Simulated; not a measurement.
# Bi2N4Th4, PBE: a self-consistent calculation at fixed positions

Program: an electronic-structure code (development build), plane waves with its own PAW datasets. The cell is disordered. It was generated, and needn't be a real material.

## Input

Lengths are in Å, energies in eV and positions fractional. Keys for the starting density, mixing and convergence are left out.

```yaml
crystal:
  lattice:
    - [5.567236, -0.196647, -0.001295]
    - [-0.436726, 6.776753, -0.341341]
    - [-1.316716, -0.065683, 6.799914]
  atoms:
    - { symbol: Bi, position: [0.598352, 0.684532, 0.069419] }
    - { symbol: Bi, position: [0.331418, 0.009875, 0.10339] }
    - { symbol: "N", position: [0.001081, 0.757134, 0.01131] }
    - { symbol: "N", position: [0.93108, 0.181599, 0.43323] }
    - { symbol: "N", position: [0.295593, 0.220061, 0.830398] }
    - { symbol: "N", position: [0.484471, 0.341508, 0.076309] }
    - { symbol: Th, position: [0.502499, 0.334359, 0.474818] }
    - { symbol: Th, position: [0.593723, 0.853048, 0.515201] }
    - { symbol: Th, position: [0.091753, 0.593916, 0.669993] }
    - { symbol: Th, position: [0.980819, 0.356773, 0.090873] }
kpoints:
  mp_grid: { grid: [4, 3, 3], shift: [0.5, 0.5, 0.5] }
magnetization:
  spin_polarized: false
scf:
  occupations: { method: fermi_dirac }
  lower_state_search: "off"
hamiltonian:
  pseudopotentials: { kind: paw }
  xc: pbe
basis:
  ecutwfc: 420
```

## Result

- Free energy: -79257.0402 eV per cell, -7925.7040 eV per atom (its zero depends on the PAW datasets)
- Energy extrapolated to zero smearing: -79256.8954 eV per cell
- Valence electrons: 98
- k-points at the start of the run: 18
- Spin: not polarised

Electrons near each atom are the smooth valence density's integral over a sphere (radii in Å: Bi 1.40, N 1.02, Th 1.40). The spheres may overlap, only waves up to 11 Å⁻¹ are summed, and the values aren't ionic charges.

| Atom | Electrons |
|---|---|
| Bi 1 | 12.94 |
| Bi 2 | 12.98 |
| N 3 | 4.58 |
| N 4 | 4.44 |
| N 5 | 4.42 |
| N 6 | 4.65 |
| Th 7 | 8.54 |
| Th 8 | 8.56 |
| Th 9 | 8.52 |
| Th 10 | 8.47 |

Long-wave Fourier components of the smooth valence density, as the integral over the cell of the density times exp(-iG·r), in electrons:

| h k l | d, Å | Re | Im |
|---|---|---|---|
| 0 0 1 | 6.785 | 13.5 | -11.1 |
| 0 1 0 | 6.751 | -4.44 | 0.32 |
| 1 0 0 | 5.436 | -12.7 | -5.24 |
| 0 1 -1 | 4.954 | 3.83 | 11.2 |
| 1 0 -1 | 4.717 | -4.60 | -15.7 |
| 0 1 1 | 4.633 | -3.24 | -0.49 |
| 1 -1 0 | 4.482 | 2.51 | -3.85 |
| 1 1 0 | 4.023 | -14.6 | -9.72 |
| 1 -1 -1 | 3.959 | 5.93 | -8.85 |
| 1 0 1 | 3.888 | 2.41 | 0.35 |
| 1 1 -1 | 3.780 | 6.48 | -12.1 |
| 1 -1 1 | 3.554 | 4.33 | -12.8 |
| 0 0 2 | 3.393 | 23.0 | -20.6 |
| 0 2 0 | 3.375 | -11.2 | 0.43 |

This state isn't known to be the ground state.
